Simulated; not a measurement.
# S4MnGa2, r2SCAN: a self-consistent calculation at fixed positions

Program: an electronic-structure code (development build), plane waves with its own PAW datasets. The cell is a known structure type with other elements put in, then strained and with its atoms displaced. It was generated, and needn't be a real material.

## Input

Lengths are in Å, energies in eV and positions fractional. Keys for the starting density, mixing and convergence are left out.

```yaml
crystal:
  lattice:
    - [0.067999, 5.57978, -0.060944]
    - [5.422992, 0.067999, -0.051861]
    - [2.794652, 2.881656, -5.362178]
  atoms:
    - { symbol: S, position: [0.367807, 0.335521, 0.772943] }
    - { symbol: S, position: [0.582343, 0.111368, 0.241829] }
    - { symbol: S, position: [0.842596, 0.820164, 0.801889] }
    - { symbol: S, position: [0.153045, 0.589559, 0.221344] }
    - { symbol: Mn, position: [0.241877, 0.746156, 0.533881] }
    - { symbol: Ga, position: [0.777144, 0.29086, 0.481823] }
    - { symbol: Ga, position: [0.006712, 0.948536, 0.011011] }
kpoints:
  mp_grid: { grid: [4, 4, 4], shift: [0.5, 0.0, 0.0] }
magnetization:
  spin_polarized: false
scf:
  occupations: { method: fermi_dirac, width: 0.1339 }
  lower_state_search: "off"
hamiltonian:
  pseudopotentials: { kind: paw }
  xc: r2scan
basis:
  ecutwfc: 500
```

## Result

- Free energy: -15109.1662 eV per cell, -2158.4523 eV per atom (its zero depends on the PAW datasets)
- Energy extrapolated to zero smearing: -15109.0164 eV per cell
- Valence electrons: 65
- k-points at the start of the run: 32
- Spin: not polarised

Electrons near each atom are the smooth valence density's integral over a sphere (radii in Å: S 1.32, Mn 1.40, Ga 1.40). The spheres may overlap, only waves up to 11 Å⁻¹ are summed, and the values aren't ionic charges.

| Atom | Electrons |
|---|---|
| S 1 | 5.34 |
| S 2 | 5.25 |
| S 3 | 5.31 |
| S 4 | 5.41 |
| Mn 5 | 14.32 |
| Ga 6 | 12.02 |
| Ga 7 | 12.14 |

Long-wave Fourier components of the smooth valence density, as its integral over the cell times exp(-iG·r), in electrons:

| h k l | d, Å | Re | Im |
|---|---|---|---|
| 0 0 1 | 5.304 | -9.45 | 0.52 |
| 1 0 1 | 4.981 | 11.3 | 1.39 |
| 1 0 0 | 4.894 | 11.5 | -3.41 |
| 0 1 1 | 4.864 | 8.90 | 1.86 |
| 0 1 0 | 4.792 | 6.53 | 5.31 |
| 1 1 1 | 3.936 | -11.7 | 7.90 |
| 1 -1 0 | 3.841 | -12.0 | -5.30 |
| 1 1 2 | 3.205 | 30.6 | -15.3 |
| 1 1 0 | 3.118 | 24.3 | 10.2 |
| 1 -1 1 | 3.113 | 29.9 | 6.64 |
| 1 -1 -1 | 3.108 | 27.4 | -11.2 |
| 1 0 2 | 3.016 | 4.38 | -1.38 |
| 0 1 2 | 2.987 | 12.6 | 3.65 |
| 1 0 -1 | 2.958 | 5.02 | 1.34 |

This state isn't known to be the ground state.
